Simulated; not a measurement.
# Ga2, r2SCAN: a self-consistent calculation at fixed positions

Program: an electronic-structure code (development build), plane waves with its own PAW datasets. The cell is a crystal's, with a point defect. It was generated, and needn't be a real material.

## Input

Lengths are in Å, energies in eV and positions fractional. Keys for the starting density, mixing and convergence are left out.

```yaml
crystal:
  lattice:
    - [0.087701, 2.836306, 2.911203]
    - [2.975036, 0.102662, 2.896242]
    - [2.992386, 2.838695, 0.085312]
  atoms:
    - { symbol: Ga, position: [0.260098, 0.299937, 0.285427] }
    - { symbol: Ga, position: [0.749792, 0.72877, 0.719943] }
kpoints:
  mp_grid: { grid: [6, 6, 6], shift: [0.0, 0.0, 0.0] }
magnetization:
  spin_polarized: false
scf:
  occupations: { method: cold, width: 0.1201 }
  lower_state_search: "off"
hamiltonian:
  pseudopotentials: { kind: paw }
  xc: r2scan
basis:
  ecutwfc: 500
```

## Result

- Free energy: -7579.8262 eV per cell, -3789.9131 eV per atom (its zero depends on the PAW datasets)
- Energy extrapolated to zero smearing: -7579.8252 eV per cell
- Valence electrons: 26
- k-points at the start of the run: 112
- Spin: not polarised

Electrons near each atom are the smooth valence density's integral over a sphere (radii in Å: Ga 1.40). The spheres may overlap, only waves up to 11 Å⁻¹ are summed, and the values aren't ionic charges.

| Atom | Electrons |
|---|---|
| Ga 1 | 11.84 |
| Ga 2 | 11.84 |

Long-wave Fourier components of the smooth valence density, as its integral over the cell times exp(-iG·r), in electrons:

| h k l | d, Å | Re | Im |
|---|---|---|---|
| 1 1 1 | 3.409 | 8.57 | -1.19 |
| 0 0 1 | 3.276 | -3.89 | 0.07 |
| 1 0 0 | 3.275 | -0.61 | 0.02 |
| 0 1 0 | 3.247 | -4.18 | 0.38 |
| 0 1 1 | 2.938 | -16.1 | 1.73 |
| 1 1 0 | 2.859 | -16.9 | 2.06 |
| 1 0 1 | 2.784 | -16.8 | 0.81 |
| 1 2 1 | 2.073 | 10.7 | -2.50 |
| 1 1 2 | 2.058 | 11.0 | -1.72 |
| 2 1 1 | 2.030 | 12.2 | -2.08 |
| 1 0 -1 | 2.026 | 13.8 | -0.20 |
| 1 -1 0 | 1.985 | 13.5 | 0.80 |
| 0 1 -1 | 1.961 | 13.6 | -1.00 |
| 1 2 2 | 1.794 | -9.64 | 2.41 |

This state isn't known to be the ground state.
